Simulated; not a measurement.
# K2SBr6, a composed functional: a self-consistent calculation at fixed positions

Program: an electronic-structure code (development build), plane waves with its own PAW datasets. The cell is a known structure type with other elements put in, then strained and with its atoms displaced. It was generated, and needn't be a real material.

## Input

Lengths are in Å, energies in eV and positions fractional. Keys for the starting density, mixing and convergence are left out.

```yaml
crystal:
  lattice:
    - [-0.121595, 5.29496, 5.295728]
    - [5.137535, -0.109744, 5.283877]
    - [4.931495, 5.077069, 0.096297]
  atoms:
    - { symbol: K, position: [0.262525, 0.25355, 0.239995] }
    - { symbol: K, position: [0.760803, 0.743224, 0.755588] }
    - { symbol: S, position: [0.996469, 0.988582, 0.003159] }
    - { symbol: Br, position: [0.770847, 0.249494, 0.238032] }
    - { symbol: Br, position: [0.245167, 0.746605, 0.250764] }
    - { symbol: Br, position: [0.254001, 0.746242, 0.763259] }
    - { symbol: Br, position: [0.759881, 0.231844, 0.761003] }
    - { symbol: Br, position: [0.253437, 0.250417, 0.745881] }
    - { symbol: Br, position: [0.762668, 0.763317, 0.219927] }
kpoints:
  mp_grid: { grid: [3, 3, 3], shift: [0.5, 0.0, 0.0] }
magnetization:
  spin_polarized: false
scf:
  occupations: { method: methfessel_paxton, width: 0.0145 }
  lower_state_search: "off"
hamiltonian:
  pseudopotentials: { kind: paw }
  xc: { exchange: { b88: 0.22, pbe: 0.78 }, correlation: lyp }
basis:
  ecutwfc: 420
```

## Result

- Free energy: -20704.5349 eV per cell, -2300.5039 eV per atom (its zero depends on the PAW datasets)
- Energy extrapolated to zero smearing: -20704.5349 eV per cell
- Valence electrons: 66
- k-points at the start of the run: 14
- Spin: not polarised

Electrons near each atom are the smooth valence density's integral over a sphere (radii in Å: K 1.40, S 1.32, Br 1.40). The spheres may overlap, only waves up to 11 Å⁻¹ are summed, and the values aren't ionic charges.

| Atom | Electrons |
|---|---|
| K 1 | 7.78 |
| K 2 | 7.78 |
| S 3 | 5.03 |
| Br 4 | 6.02 |
| Br 5 | 6.00 |
| Br 6 | 6.03 |
| Br 7 | 6.01 |
| Br 8 | 5.99 |
| Br 9 | 6.03 |

Long-wave Fourier components of the smooth valence density, as its integral over the cell times exp(-iG·r), in electrons:

| h k l | d, Å | Re | Im |
|---|---|---|---|
| 1 0 0 | 6.127 | 6.09 | -0.07 |
| 0 1 0 | 6.112 | 5.09 | 0.25 |
| 1 1 1 | 5.936 | 4.88 | 0.19 |
| 0 0 1 | 5.792 | 7.43 | 0.05 |
| 1 1 0 | 5.240 | 0.69 | 2.15 |
| 1 0 1 | 5.232 | 0.67 | 1.14 |
| 0 1 1 | 5.087 | 0.52 | 0.77 |
| 1 -1 0 | 3.769 | 7.08 | 0.18 |
| 2 1 1 | 3.743 | 6.85 | -1.99 |
| 1 2 1 | 3.682 | 6.91 | 1.30 |
| 0 1 -1 | 3.663 | 7.13 | 0.72 |
| 1 0 -1 | 3.619 | 7.14 | 1.03 |
| 1 1 2 | 3.537 | 6.88 | 1.33 |
| 2 0 1 | 3.219 | 1.51 | 0.12 |

This state isn't known to be the ground state.
